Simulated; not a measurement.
# S4C4Pb2N4, r2SCAN: a self-consistent calculation at fixed positions

Program: an electronic-structure code (development build), plane waves with its own PAW datasets. The cell is strained, with displaced atoms. It was generated, and needn't be a real material.

## Input

Lengths are in Å, energies in eV and positions fractional. Keys for the starting density, mixing and convergence are left out.

```yaml
crystal:
  lattice:
    - [5.026677, 3.39818, 0.047195]
    - [4.907375, -3.222054, 0.008495]
    - [0.303393, -0.042543, -8.428332]
  atoms:
    - { symbol: S, position: [0.234977, 0.358707, 0.835165] }
    - { symbol: S, position: [0.649912, 0.761356, 0.670178] }
    - { symbol: S, position: [0.774777, 0.639152, 0.162164] }
    - { symbol: S, position: [0.353751, 0.233339, 0.337338] }
    - { symbol: C, position: [0.499642, 0.246544, 0.900691] }
    - { symbol: C, position: [0.772314, 0.478012, 0.594483] }
    - { symbol: C, position: [0.48117, 0.749488, 0.112568] }
    - { symbol: C, position: [0.263695, 0.517873, 0.377448] }
    - { symbol: Pb, position: [0.100506, 0.891329, 0.752226] }
    - { symbol: Pb, position: [0.884993, 0.119025, 0.246069] }
    - { symbol: "N", position: [0.70745, 0.171074, 0.944819] }
    - { symbol: "N", position: [0.822946, 0.271362, 0.555593] }
    - { symbol: "N", position: [0.271451, 0.823575, 0.054592] }
    - { symbol: "N", position: [0.173172, 0.727218, 0.445273] }
kpoints:
  mp_grid: { grid: [3, 4, 2], shift: [0.5, 0.0, 0.5] }
magnetization:
  spin_polarized: false
scf:
  occupations: { method: fermi_dirac, width: 0.0313 }
  lower_state_search: "off"
hamiltonian:
  pseudopotentials: { kind: paw }
  xc: r2scan
basis:
  ecutwfc: 500
```

## Result

- Free energy: -30008.5874 eV per cell, -2143.4705 eV per atom (its zero depends on the PAW datasets)
- Energy extrapolated to zero smearing: -30008.5874 eV per cell
- Valence electrons: 88
- k-points at the start of the run: 12
- Spin: not polarised

Electrons near each atom are the smooth valence density's integral over a sphere (radii in Å: S 1.32, C 1.06, Pb 1.40, N 1.02). The spheres may overlap, only waves up to 11 Å⁻¹ are summed, and the values aren't ionic charges.

| Atom | Electrons |
|---|---|
| S 1 | 5.74 |
| S 2 | 5.55 |
| S 3 | 5.51 |
| S 4 | 5.71 |
| C 5 | 4.72 |
| C 6 | 4.71 |
| C 7 | 4.36 |
| C 8 | 4.52 |
| Pb 9 | 11.70 |
| Pb 10 | 11.71 |
| N 11 | 5.19 |
| N 12 | 5.28 |
| N 13 | 5.06 |
| N 14 | 5.05 |

Long-wave Fourier components of the smooth valence density, as the integral over the cell of the density times exp(-iG·r), in electrons:

| h k l | d, Å | Re | Im |
|---|---|---|---|
| 0 0 1 | 8.430 | 0.73 | -0.50 |
| 1 0 0 | 5.599 | 8.78 | 0.38 |
| 0 1 0 | 5.416 | 8.00 | -0.57 |
| 1 1 0 | 4.962 | 21.1 | 1.10 |
| 1 0 1 | 4.681 | -2.10 | 0.24 |
| 1 0 -1 | 4.648 | -11.4 | -1.22 |
| 0 1 1 | 4.611 | 1.18 | 0.90 |
| 0 1 -1 | 4.503 | 11.9 | -0.75 |
| 1 1 1 | 4.335 | -1.13 | 0.11 |
| 1 1 -1 | 4.220 | 0.61 | 1.66 |
| 0 0 2 | 4.215 | -11.4 | 0.05 |
| 1 0 2 | 3.380 | 3.20 | -1.12 |
| 0 1 2 | 3.369 | 2.73 | -0.30 |
| 1 0 -2 | 3.355 | -24.9 | 1.11 |

This state isn't known to be the ground state.
